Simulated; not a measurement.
# V2Na2Ge2, HSE06: a self-consistent calculation at fixed positions

Program: an electronic-structure code (development build), plane waves with its own PAW datasets. The cell is a known structure type with other elements put in, at an estimated volume. It was generated, and needn't be a real material.

## Input

Lengths are in Å, energies in eV and positions fractional. Keys for the starting density, mixing and convergence are left out.

```yaml
crystal:
  lattice:
    - [3.530825, 0.0, 0.0]
    - [0.0, 3.530825, 0.0]
    - [0.0, 0.0, 7.808518]
  atoms:
    - { symbol: V, position: [0.0, 0.5, 0.276], spin: 2.0 }
    - { symbol: V, position: [0.5, 0.0, 0.724], spin: 2.0 }
    - { symbol: Na, position: [0.0, 0.5, 0.622] }
    - { symbol: Na, position: [0.5, 0.0, 0.378] }
    - { symbol: Ge, position: [0.0, 0.0, 0.0] }
    - { symbol: Ge, position: [0.5, 0.5, 0.0] }
kpoints:
  mp_grid: { grid: [3, 3, 1], shift: [0, 0, 0] }
magnetization:
  spin_polarized: true
scf:
  occupations: { method: fermi_dirac }
hamiltonian:
  pseudopotentials: { kind: paw }
  xc: hse06
basis:
  ecutwfc: 420
```

## Result

The hybrid ran on the mesh above. Its free energy and density were then corrected to a 5×5×3 mesh, by adding the change that a PBE run showed between the two meshes.

- Free energy: -17382.6807 eV per cell, -2897.1134 eV per atom (its zero depends on the PAW datasets)
- Valence electrons: 72
- Spin: collinear
- Total spin moment of the cell: about -0.3 μB

Electrons near each atom are the smooth valence density's integral over a sphere (radii in Å: V 1.40, Na 1.40, Ge 1.40). The spheres may overlap, only waves up to 11 Å⁻¹ are summed, and the values aren't ionic charges. The spin moments are the program's own, from other spheres that don't overlap.

| Atom | Electrons | Spin moment, μB |
|---|---|---|
| V 1 | 11.97 | -2.84 |
| V 2 | 11.95 | 2.66 |
| Na 3 | 8.73 | 0.07 |
| Na 4 | 8.71 | -0.09 |
| Ge 5 | 13.26 | -0.01 |
| Ge 6 | 13.31 | 0.00 |

Long-wave Fourier components of the smooth valence density, as its integral over the cell times exp(-iG·r), in electrons:

| h k l | d, Å | Re | Im |
|---|---|---|---|
| 0 0 1 | 7.809 | 10.1 | 0.02 |
| 0 0 2 | 3.904 | 4.06 | -0.01 |
| 1 0 0 | 3.531 | 0.04 | 0.00 |
| 0 1 1 | 3.217 | -0.01 | 7.88 |
| 0 1 -1 | 3.217 | -0.01 | -7.88 |
| 1 0 1 | 3.217 | -0.03 | -7.83 |
| 1 0 -1 | 3.217 | -0.03 | 7.83 |
| 0 1 2 | 2.619 | -0.03 | 7.69 |
| 0 1 -2 | 2.619 | -0.03 | -7.69 |
| 1 0 2 | 2.619 | -0.07 | -7.72 |
| 1 0 -2 | 2.619 | -0.07 | 7.72 |
| 0 0 3 | 2.603 | 32.7 | -0.02 |
| 1 1 0 | 2.497 | -9.40 | 0.00 |
| 1 -1 0 | 2.497 | -9.30 | 0.00 |

This state isn't known to be the ground state.
